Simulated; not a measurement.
# Cl6Fe2Br, BLYP: a self-consistent calculation at fixed positions

Program: an electronic-structure code (development build), plane waves with its own PAW datasets. The cell is a crystal's, with a point defect. It was generated, and needn't be a real material.

## Input

Lengths are in Å, energies in eV and positions fractional. Keys for the starting density, mixing and convergence are left out.

```yaml
crystal:
  lattice:
    - [6.435179, 0.053215, -0.001552]
    - [-3.171504, 5.563668, 0.027321]
    - [-0.032211, -3.697479, 5.950731]
  atoms:
    - { symbol: Cl, position: [0.065163, 0.483055, 0.224901] }
    - { symbol: Cl, position: [0.722836, 0.816411, 0.235563] }
    - { symbol: Cl, position: [0.454382, 0.178403, 0.256139] }
    - { symbol: Cl, position: [0.902406, 0.486048, 0.770635] }
    - { symbol: Cl, position: [0.280839, 0.196975, 0.759304] }
    - { symbol: Cl, position: [0.566386, 0.827799, 0.7585] }
    - { symbol: Fe, position: [0.320943, 0.645231, 0.997744] }
    - { symbol: Fe, position: [0.654007, 0.356664, 0.020931] }
    - { symbol: Br, position: [0.004569, 0.01223, 0.01272] }
kpoints:
  mp_grid: { grid: [4, 4, 3], shift: [0.5, 0.0, 0.0] }
magnetization:
  spin_polarized: false
scf:
  occupations: { method: cold, width: 0.1306 }
  lower_state_search: "off"
hamiltonian:
  pseudopotentials: { kind: paw }
  xc: blyp
basis:
  ecutwfc: 420
```

## Result

- Free energy: -18278.2660 eV per cell, -2030.9184 eV per atom (its zero depends on the PAW datasets)
- Energy extrapolated to zero smearing: -18278.2619 eV per cell
- Valence electrons: 81
- k-points at the start of the run: 24
- Spin: not polarised

Electrons near each atom are the smooth valence density's integral over a sphere (radii in Å: Cl 1.28, Fe 1.40, Br 1.40). The spheres may overlap, only waves up to 11 Å⁻¹ are summed, and the values aren't ionic charges.

| Atom | Electrons |
|---|---|
| Cl 1 | 6.12 |
| Cl 2 | 6.15 |
| Cl 3 | 6.13 |
| Cl 4 | 6.10 |
| Cl 5 | 6.15 |
| Cl 6 | 6.10 |
| Fe 7 | 15.13 |
| Fe 8 | 15.20 |
| Br 9 | 5.97 |

Long-wave Fourier components of the smooth valence density, as its integral over the cell times exp(-iG·r), in electrons:

| h k l | d, Å | Re | Im |
|---|---|---|---|
| 0 0 1 | 5.968 | 36.7 | -2.02 |
| 1 0 0 | 5.366 | -11.8 | 0.45 |
| 0 1 -1 | 5.321 | -11.9 | -0.06 |
| 1 -1 0 | 5.298 | -6.73 | -0.36 |
| 0 1 0 | 4.762 | -13.9 | -1.56 |
| 1 0 -1 | 4.749 | -10.9 | -1.11 |
| 1 -1 1 | 4.698 | -7.60 | 0.83 |
| 1 0 1 | 3.508 | -4.98 | -0.53 |
| 1 -1 -1 | 3.490 | -4.52 | -0.63 |
| 0 1 -2 | 3.478 | -8.52 | -0.44 |
| 1 1 -1 | 3.248 | 14.8 | 2.51 |
| 2 -1 0 | 3.217 | 15.4 | 3.48 |
| 1 -2 1 | 3.202 | 15.1 | 1.04 |
| 0 1 1 | 3.029 | -13.1 | 0.65 |

This state isn't known to be the ground state.
